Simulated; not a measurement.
# YNiSb, PBEsol with spin-orbit coupling: a self-consistent calculation at fixed positions

Program: an electronic-structure code (development build), plane waves with its own PAW datasets. The cell is a known structure type with other elements put in, at an estimated volume. It was generated, and needn't be a real material.

## Input

Lengths are in Å, energies in eV and positions fractional. Keys for the starting density, mixing and convergence are left out.

```yaml
crystal:
  lattice:
    - [0.0, 3.152395, 3.152395]
    - [3.152395, 0.0, 3.152395]
    - [3.152395, 3.152395, 0.0]
  atoms:
    - { symbol: "Y", position: [0.5, 0.5, 0.5] }
    - { symbol: Ni, position: [0.25, 0.25, 0.25] }
    - { symbol: Sb, position: [0.0, 0.0, 0.0] }
kpoints:
  mp_grid: { grid: [5, 5, 5], shift: [0.0, 0.0, 0.0] }
magnetization:
  noncollinear: true
  spin_orbit: true
scf:
  occupations: { method: fermi_dirac }
hamiltonian:
  pseudopotentials: { kind: paw_fr }
  xc: pbesol
basis:
  ecutwfc: 420
```

## Result

- Free energy: -16014.3356 eV per cell, -5338.1119 eV per atom (its zero depends on the PAW datasets)
- Energy extrapolated to zero smearing: -16014.3316 eV per cell
- Valence electrons: 44
- k-points at the start of the run: 10
- Spin: spinor wavefunctions, with every site's spin moment under 0.01 μB

Electrons near each atom are the smooth valence density's integral over a sphere (radii in Å: Y 1.40, Ni 1.38, Sb 1.40). The spheres may overlap, only waves up to 11 Å⁻¹ are summed, and the values aren't ionic charges.

| Atom | Electrons |
|---|---|
| Y 1 | 9.05 |
| Ni 2 | 17.81 |
| Sb 3 | 13.28 |

Long-wave Fourier components of the smooth valence density, as its integral over the cell times exp(-iG·r), in electrons:

| h k l | d, Å | Re | Im |
|---|---|---|---|
| 0 0 1 | 3.640 | 3.85 | -14.8 |
| 0 1 0 | 3.640 | 3.85 | -14.8 |
| 1 0 0 | 3.640 | 3.85 | -14.8 |
| 1 1 1 | 3.640 | 3.85 | 14.8 |
| 0 1 1 | 3.152 | 0.84 | 0.00 |
| 1 0 1 | 3.152 | 0.84 | 0.00 |
| 1 1 0 | 3.152 | 0.84 | 0.00 |
| 0 1 -1 | 2.229 | 21.4 | 0.00 |
| 1 0 -1 | 2.229 | 21.4 | 0.00 |
| 1 1 2 | 2.229 | 21.4 | 0.00 |
| 1 2 1 | 2.229 | 21.4 | 0.00 |
| 1 -1 0 | 2.229 | 21.4 | 0.00 |
| 2 1 1 | 2.229 | 21.4 | 0.00 |
| 0 1 2 | 1.901 | 2.91 | 9.94 |

This state isn't known to be the ground state.
